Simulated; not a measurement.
# Cl2, PBE: a self-consistent calculation at fixed positions

Program: an electronic-structure code (development build), plane waves with its own PAW datasets. The cell is a known structure type with other elements put in, at an estimated volume. It was generated, and needn't be a real material.

## Input

Lengths are in Å, energies in eV and positions fractional. Keys for the starting density, mixing and convergence are left out.

```yaml
crystal:
  lattice:
    - [1.691312, 2.929435, 0.0]
    - [-1.691312, 2.929435, 0.0]
    - [0.0, 0.0, 5.379416]
  atoms:
    - { symbol: Cl, position: [0.3333, 0.3334, 0.25] }
    - { symbol: Cl, position: [0.6666, 0.6667, 0.75] }
kpoints:
  mp_grid: { grid: [6, 6, 4], shift: [0.0, 0.0, 0.5] }
magnetization:
  spin_polarized: false
scf:
  occupations: { method: fermi_dirac }
  lower_state_search: "off"
hamiltonian:
  pseudopotentials: { kind: paw }
  xc: pbe
basis:
  ecutwfc: 420
```

## Result

- Free energy: -2157.0944 eV per cell, -1078.5472 eV per atom (its zero depends on the PAW datasets)
- Energy extrapolated to zero smearing: -2156.9997 eV per cell
- Valence electrons: 14
- k-points at the start of the run: 26
- Spin: not polarised

Electrons near each atom are the smooth valence density's integral over a sphere (radii in Å: Cl 1.28). The spheres may overlap, only waves up to 11 Å⁻¹ are summed, and the values aren't ionic charges.

| Atom | Electrons |
|---|---|
| Cl 1 | 5.82 |
| Cl 2 | 5.82 |

Long-wave Fourier components of the smooth valence density, as its integral over the cell times exp(-iG·r), in electrons:

| h k l | d, Å | Re | Im |
|---|---|---|---|
| 0 1 0 | 2.929 | -3.25 | 0.00 |
| 1 0 0 | 2.929 | -3.25 | 0.00 |
| 1 1 0 | 2.929 | -3.25 | 0.00 |
| 0 0 2 | 2.690 | -5.69 | 0.00 |
| 0 1 1 | 2.573 | -4.52 | 0.00 |
| 0 1 -1 | 2.573 | 4.52 | 0.00 |
| 1 0 1 | 2.573 | -4.52 | 0.00 |
| 1 0 -1 | 2.573 | 4.52 | 0.00 |
| 1 1 1 | 2.573 | 4.52 | 0.00 |
| 1 1 -1 | 2.573 | -4.52 | 0.00 |
| 0 1 2 | 1.981 | 1.33 | 0.00 |
| 0 1 -2 | 1.981 | 1.33 | 0.00 |
| 1 0 2 | 1.981 | 1.33 | 0.00 |
| 1 0 -2 | 1.981 | 1.33 | 0.00 |

This state isn't known to be the ground state.
